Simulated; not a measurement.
# Cs3, a composed functional: a self-consistent calculation at fixed positions

Program: an electronic-structure code (development build), plane waves with its own PAW datasets. The system is an isolated atom, molecule or cluster in a periodic box.

## Input

Lengths are in Å, energies in eV and positions fractional. Keys for the starting density, mixing and convergence are left out.

```yaml
crystal:
  lattice:
    - [18.59875, 0.0, 0.0]
    - [0.0, 18.59875, 0.0]
    - [0.0, 0.0, 18.59875]
  atoms:
    - { symbol: Cs, position: [0.5, 0.5, 0.5] }
    - { symbol: Cs, position: [0.5, 0.278365996, 0.5] }
    - { symbol: Cs, position: [0.278365996, 0.5, 0.5] }
kpoints:
  mp_grid: { grid: [1, 1, 1], shift: [0, 0, 0] }
magnetization:
  spin_polarized: false
scf:
  occupations: { method: fermi_dirac }
hamiltonian:
  pseudopotentials: { kind: paw }
  xc: { exchange: pbesol, correlation: pbesol, exx: { coeff: 0.167 } }
total_charge: 1
basis:
  ecutwfc: 420
```

## Result

- Free energy: -16809.3477 eV per cell, -5603.1159 eV per atom (its zero depends on the PAW datasets)
- Valence electrons: 26
- k-points at the start of the run: 1
- Spin: not polarised

Electrons near each atom are the smooth valence density's integral over a sphere (radii in Å: Cs 1.40). The spheres may overlap, only waves up to 11 Å⁻¹ are summed, and the values aren't ionic charges.

| Atom | Electrons |
|---|---|
| Cs 1 | 6.66 |
| Cs 2 | 6.66 |
| Cs 3 | 6.66 |

Long-wave Fourier components of the smooth valence density, as its integral over the cell times exp(-iG·r), in electrons:

| h k l | d, Å | Re | Im |
|---|---|---|---|
| 0 0 1 | 18.599 | -25.2 | 0.00 |
| 0 1 0 | 18.599 | -18.4 | -8.32 |
| 1 0 0 | 18.599 | -18.4 | -8.32 |
| 0 1 1 | 13.151 | 17.8 | 8.06 |
| 0 1 -1 | 13.151 | 17.8 | 8.06 |
| 1 0 1 | 13.151 | 17.8 | 8.06 |
| 1 0 -1 | 13.151 | 17.8 | 8.06 |
| 1 1 0 | 13.151 | 11.2 | 16.0 |
| 1 -1 0 | 13.151 | 11.4 | 0.00 |
| 1 1 1 | 10.738 | -10.8 | -15.5 |
| 1 1 -1 | 10.738 | -10.8 | -15.5 |
| 1 -1 1 | 10.738 | -11.0 | 0.00 |
| 1 -1 -1 | 10.738 | -11.0 | 0.00 |
| 0 0 2 | 9.299 | 22.9 | 0.00 |

This state isn't known to be the ground state.
